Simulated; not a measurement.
# O6Sr2ReDy, PBE: a self-consistent calculation at fixed positions

Program: an electronic-structure code (development build), plane waves with its own PAW datasets. The cell is a slab in vacuum. It was generated, and needn't be a real material.

## Input

Lengths are in Å, energies in eV and positions fractional. Keys for the starting density, mixing and convergence are left out.

```yaml
crystal:
  lattice:
    - [5.738711, 0.0, 0.0]
    - [0.070302, 5.7468, 0.0]
    - [0.0, 0.0, 14.205379]
  atoms:
    - { symbol: O, position: [0.639547, 0.367088, 0.218643] }
    - { symbol: O, position: [0.633004, 0.863879, 0.219209] }
    - { symbol: O, position: [0.128319, 0.867773, 0.217962] }
    - { symbol: O, position: [0.132977, 0.361806, 0.215728] }
    - { symbol: O, position: [0.882455, 0.134147, 0.068553] }
    - { symbol: O, position: [0.374521, 0.625106, 0.070729] }
    - { symbol: Sr, position: [0.373363, 0.120168, 0.068729] }
    - { symbol: Sr, position: [0.88336, 0.612927, 0.070151] }
    - { symbol: Re, position: [0.381396, 0.616656, 0.213894] }
    - { symbol: Dy, position: [0.881626, 0.11529, 0.218487] }
kpoints:
  mp_grid: { grid: [3, 3, 1], shift: [0.5, 0.5, 0.0] }
magnetization:
  spin_polarized: false
scf:
  occupations: { method: fermi_dirac }
  lower_state_search: "off"
hamiltonian:
  pseudopotentials: { kind: paw }
  xc: pbe
basis:
  ecutwfc: 420
```

## Result

- Free energy: -31967.1243 eV per cell, -3196.7124 eV per atom (its zero depends on the PAW datasets)
- Energy extrapolated to zero smearing: -31966.7320 eV per cell
- Valence electrons: 91
- k-points at the start of the run: 5
- Spin: not polarised

Electrons near each atom are the smooth valence density's integral over a sphere (radii in Å: O 0.95, Sr 1.40, Re 1.40, Dy 1.40). The spheres may overlap, only waves up to 11 Å⁻¹ are summed, and the values aren't ionic charges.

| Atom | Electrons |
|---|---|
| O 1 | 5.68 |
| O 2 | 5.66 |
| O 3 | 5.68 |
| O 4 | 5.66 |
| O 5 | 5.57 |
| O 6 | 5.56 |
| Sr 7 | 7.94 |
| Sr 8 | 7.95 |
| Re 9 | 13.66 |
| Dy 10 | 18.75 |

Long-wave Fourier components of the smooth valence density, as the integral over the cell of the density times exp(-iG·r), in electrons:

| h k l | d, Å | Re | Im |
|---|---|---|---|
| 0 0 1 | 14.205 | 39.9 | -69.9 |
| 0 0 2 | 7.103 | -31.7 | -43.7 |
| 0 1 0 | 5.747 | 3.40 | -3.79 |
| 1 0 0 | 5.738 | 4.52 | 3.09 |
| 0 1 1 | 5.327 | -3.15 | -4.54 |
| 0 1 -1 | 5.327 | 3.44 | 2.45 |
| 1 0 1 | 5.321 | 4.50 | -4.09 |
| 1 0 -1 | 5.321 | -2.13 | 4.04 |
| 0 0 3 | 4.735 | -22.2 | 16.0 |
| 0 1 2 | 4.468 | -4.99 | 2.09 |
| 0 1 -2 | 4.468 | -2.54 | 3.03 |
| 1 0 2 | 4.464 | -2.87 | -5.34 |
| 1 0 -2 | 4.464 | -3.66 | -2.12 |
| 1 1 0 | 4.086 | 23.7 | -0.89 |

This state isn't known to be the ground state. Spin polarisation was switched off, and a magnetic state may lie much lower.
